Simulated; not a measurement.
# Ag2Ca2, PBE: a self-consistent calculation at fixed positions

Program: an electronic-structure code (development build), plane waves with its own PAW datasets. The cell is strained, with displaced atoms. It was generated, and needn't be a real material.

## Input

Lengths are in Å, energies in eV and positions fractional. Keys for the starting density, mixing and convergence are left out.

```yaml
crystal:
  lattice:
    - [4.062455, -0.023923, 0.046867]
    - [2.064883, -5.876918, 0.09206]
    - [-0.053414, 0.055595, -4.559405]
  atoms:
    - { symbol: Ag, position: [0.43383, 0.181941, 0.029822] }
    - { symbol: Ag, position: [0.561126, 0.865006, 0.521106] }
    - { symbol: Ca, position: [0.158772, 0.663854, 0.963933] }
    - { symbol: Ca, position: [0.908574, 0.320417, 0.509745] }
kpoints:
  mp_grid: { grid: [5, 3, 4], shift: [0.0, 0.5, 0.0] }
magnetization:
  spin_polarized: false
scf:
  occupations: { method: fermi_dirac }
  lower_state_search: "off"
hamiltonian:
  pseudopotentials: { kind: paw }
  xc: pbe
basis:
  ecutwfc: 420
```

## Result

- Free energy: -18815.6983 eV per cell, -4703.9246 eV per atom (its zero depends on the PAW datasets)
- Energy extrapolated to zero smearing: -18815.6622 eV per cell
- Valence electrons: 58
- k-points at the start of the run: 31
- Spin: not polarised

Electrons near each atom are the smooth valence density's integral over a sphere (radii in Å: Ag 1.40, Ca 1.40). The spheres may overlap, only waves up to 11 Å⁻¹ are summed, and the values aren't ionic charges.

| Atom | Electrons |
|---|---|
| Ag 1 | 18.07 |
| Ag 2 | 18.03 |
| Ca 3 | 8.41 |
| Ca 4 | 8.42 |

Long-wave Fourier components of the smooth valence density, as the integral over the cell of the density times exp(-iG·r), in electrons:

| h k l | d, Å | Re | Im |
|---|---|---|---|
| 0 1 0 | 5.863 | 10.5 | -3.11 |
| 0 0 1 | 4.558 | -0.32 | 1.25 |
| 1 1 0 | 3.851 | -20.3 | 2.55 |
| 1 0 0 | 3.825 | -17.8 | -2.41 |
| 0 1 -1 | 3.640 | 0.70 | -11.5 |
| 0 1 1 | 3.558 | -8.66 | -12.9 |
| 1 1 -1 | 2.986 | 2.04 | 23.3 |
| 1 0 -1 | 2.950 | -0.71 | -18.6 |
| 0 2 0 | 2.932 | -15.9 | 2.40 |
| 1 0 1 | 2.910 | -2.12 | -15.4 |
| 1 1 1 | 2.900 | 4.99 | 24.4 |
| 1 2 0 | 2.832 | -9.81 | 1.02 |
| 1 -1 0 | 2.801 | -13.7 | 1.94 |
| 0 2 -1 | 2.493 | -2.56 | -26.6 |

This state isn't known to be the ground state.
